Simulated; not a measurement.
# Ge2Pt2La, a composed functional: a self-consistent calculation at fixed positions

Program: an electronic-structure code (development build), plane waves with its own PAW datasets. The cell is a known structure type with other elements put in, then strained and with its atoms displaced. It was generated, and needn't be a real material.

## Input

Lengths are in Å, energies in eV and positions fractional. Keys for the starting density, mixing and convergence are left out.

```yaml
crystal:
  lattice:
    - [0.009383, 4.37284, -0.03826]
    - [4.333305, 0.009383, 0.025949]
    - [2.1416, 2.234968, -4.944063]
  atoms:
    - { symbol: Ge, position: [0.322864, 0.326975, 0.297122] }
    - { symbol: Ge, position: [0.642222, 0.6051, 0.727647] }
    - { symbol: Pt, position: [0.760466, 0.218989, 0.541742] }
    - { symbol: Pt, position: [0.243665, 0.78211, 0.522685] }
    - { symbol: La, position: [0.9726, 0.040138, 0.998556] }
kpoints:
  mp_grid: { grid: [5, 5, 4], shift: [0.0, 0.5, 0.0] }
magnetization:
  spin_polarized: false
scf:
  occupations: { method: fermi_dirac }
  lower_state_search: "off"
hamiltonian:
  pseudopotentials: { kind: paw }
  xc: { exchange: { pbe: 0.3, rpbe: 0.7 }, correlation: pbesol }
basis:
  ecutwfc: 420
```

## Result

- Free energy: -39976.1221 eV per cell, -7995.2244 eV per atom (its zero depends on the PAW datasets)
- Energy extrapolated to zero smearing: -39976.0770 eV per cell
- Valence electrons: 75
- k-points at the start of the run: 51
- Spin: not polarised

Electrons near each atom are the smooth valence density's integral over a sphere (radii in Å: Ge 1.40, Pt 1.40, La 1.40). The spheres may overlap, only waves up to 11 Å⁻¹ are summed, and the values aren't ionic charges.

| Atom | Electrons |
|---|---|
| Ge 1 | 13.66 |
| Ge 2 | 13.64 |
| Pt 3 | 17.45 |
| Pt 4 | 17.41 |
| La 5 | 8.27 |

Long-wave Fourier components of the smooth valence density, as its integral over the cell times exp(-iG·r), in electrons:

| h k l | d, Å | Re | Im |
|---|---|---|---|
| 0 0 1 | 4.937 | -26.8 | 6.42 |
| 1 0 1 | 4.024 | -12.8 | 1.27 |
| 0 1 0 | 3.986 | -2.89 | -4.55 |
| 1 0 0 | 3.972 | -4.62 | -0.29 |
| 0 1 1 | 3.950 | -11.3 | -2.50 |
| 1 1 1 | 3.085 | 1.39 | 9.38 |
| 1 -1 0 | 3.071 | 1.49 | -0.12 |
| 1 0 2 | 2.652 | 21.2 | -1.45 |
| 0 1 -1 | 2.636 | 13.4 | 2.78 |
| 1 -1 1 | 2.632 | 18.9 | -2.22 |
| 1 1 2 | 2.621 | 18.0 | -8.38 |
| 1 1 0 | 2.611 | 16.6 | -2.35 |
| 1 0 -1 | 2.607 | 19.5 | 3.61 |
| 0 1 2 | 2.606 | 20.3 | -0.36 |

This state isn't known to be the ground state.
